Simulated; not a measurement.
# Sb2Te4Sn, PBE: a self-consistent calculation at fixed positions

Program: an electronic-structure code (development build), plane waves with its own PAW datasets. The cell is disordered. It was generated, and needn't be a real material.

## Input

Lengths are in Å, energies in eV and positions fractional. Keys for the starting density, mixing and convergence are left out.

```yaml
crystal:
  lattice:
    - [5.948707, 0.971224, -0.255094]
    - [0.712753, 5.628575, 0.570528]
    - [-2.000115, -1.038554, 7.338989]
  atoms:
    - { symbol: Sb, position: [0.199479, 0.844545, 0.925145] }
    - { symbol: Sb, position: [0.153682, 0.322653, 0.68181] }
    - { symbol: Te, position: [0.689999, 0.076153, 0.529819] }
    - { symbol: Te, position: [0.21554, 0.781181, 0.477419] }
    - { symbol: Sn, position: [0.169188, 0.304628, 0.211982] }
    - { symbol: Te, position: [0.691891, 0.491876, 0.848405] }
    - { symbol: Te, position: [0.73138, 0.017383, 0.109629] }
kpoints:
  mp_grid: { grid: [3, 4, 3], shift: [0.0, 0.0, 0.5] }
magnetization:
  spin_polarized: false
scf:
  occupations: { method: fermi_dirac }
  lower_state_search: "off"
hamiltonian:
  pseudopotentials: { kind: paw }
  xc: pbe
basis:
  ecutwfc: 420
```

## Result

- Free energy: -46910.9799 eV per cell, -6701.5686 eV per atom (its zero depends on the PAW datasets)
- Energy extrapolated to zero smearing: -46910.8865 eV per cell
- Valence electrons: 108
- k-points at the start of the run: 19
- Spin: not polarised

Electrons near each atom are the smooth valence density's integral over a sphere (radii in Å: Sb 1.40, Te 1.40, Sn 1.40). The spheres may overlap, only waves up to 11 Å⁻¹ are summed, and the values aren't ionic charges.

| Atom | Electrons |
|---|---|
| Sb 1 | 12.84 |
| Sb 2 | 12.82 |
| Te 3 | 13.92 |
| Te 4 | 13.92 |
| Sn 5 | 11.98 |
| Te 6 | 13.91 |
| Te 7 | 13.90 |

Long-wave Fourier components of the smooth valence density, as its integral over the cell times exp(-iG·r), in electrons:

| h k l | d, Å | Re | Im |
|---|---|---|---|
| 0 0 1 | 7.274 | 0.41 | 9.37 |
| 1 0 0 | 5.505 | 8.17 | -7.00 |
| 0 1 0 | 5.476 | 11.9 | -6.85 |
| 1 0 -1 | 5.250 | 0.88 | 10.7 |
| 1 1 0 | 4.545 | 7.69 | 6.95 |
| 0 1 1 | 4.418 | -5.94 | -11.5 |
| 1 1 -1 | 4.356 | -14.2 | -18.8 |
| 0 1 -1 | 4.334 | -1.49 | 16.5 |
| 1 0 1 | 3.849 | -0.89 | 6.77 |
| 0 0 2 | 3.637 | 10.1 | -5.08 |
| 1 0 -2 | 3.595 | -11.7 | 9.15 |
| 1 1 1 | 3.494 | 15.0 | -3.79 |
| 1 -1 0 | 3.445 | -11.8 | 10.4 |
| 1 -1 -1 | 3.399 | -3.59 | -9.11 |

This state isn't known to be the ground state.
